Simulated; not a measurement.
# RuTi, r2SCAN: a self-consistent calculation at fixed positions

Program: an electronic-structure code (development build), plane waves with its own PAW datasets. The cell is strained, with displaced atoms. It was generated, and needn't be a real material.

## Input

Lengths are in Å, energies in eV and positions fractional. Keys for the starting density, mixing and convergence are left out.

```yaml
crystal:
  lattice:
    - [3.011137, 0.027293, -0.005748]
    - [0.027293, 3.049332, 0.002563]
    - [-0.005748, 0.002563, 3.02409]
  atoms:
    - { symbol: Ru, position: [0.999168, 0.009802, 0.01046] }
    - { symbol: Ti, position: [0.504877, 0.513792, 0.494848] }
kpoints:
  mp_grid: { grid: [6, 6, 6], shift: [0.5, 0.0, 0.0] }
magnetization:
  spin_polarized: true
  magnetic_field: -75.51
scf:
  occupations: { method: fermi_dirac }
hamiltonian:
  pseudopotentials: { kind: paw }
  xc: r2scan
basis:
  ecutwfc: 500
```

## Result

- Free energy: -8396.7255 eV per cell, -4198.3627 eV per atom (its zero depends on the PAW datasets)
- Energy extrapolated to zero smearing: -8396.7168 eV per cell
- Valence electrons: 28
- k-points at the start of the run: 108
- Spin: collinear, with every site's spin moment under 0.01 μB

Electrons near each atom are the smooth valence density's integral over a sphere (radii in Å: Ru 1.40, Ti 1.40). The spheres may overlap, only waves up to 11 Å⁻¹ are summed, and the values aren't ionic charges.

| Atom | Electrons |
|---|---|
| Ru 1 | 15.45 |
| Ti 2 | 11.32 |

Long-wave Fourier components of the smooth valence density, as the integral over the cell of the density times exp(-iG·r), in electrons:

| h k l | d, Å | Re | Im |
|---|---|---|---|
| 0 1 0 | 3.049 | 2.47 | 0.04 |
| 0 0 1 | 3.024 | 2.41 | -0.89 |
| 1 0 0 | 3.011 | 2.40 | 0.28 |
| 1 1 0 | 2.162 | 11.7 | -0.98 |
| 0 1 1 | 2.149 | 11.6 | -1.10 |
| 0 1 -1 | 2.145 | 11.6 | -0.59 |
| 1 0 -1 | 2.138 | 11.5 | 0.13 |
| 1 0 1 | 2.130 | 11.5 | -0.38 |
| 1 -1 0 | 2.123 | 11.4 | 0.71 |
| 1 1 -1 | 1.760 | 0.55 | 0.63 |
| 1 1 1 | 1.757 | 0.48 | -0.21 |
| 1 -1 -1 | 1.741 | 0.43 | 0.48 |
| 1 -1 1 | 1.734 | 0.48 | -0.34 |
| 0 2 0 | 1.524 | 6.18 | -0.92 |

This state isn't known to be the ground state.
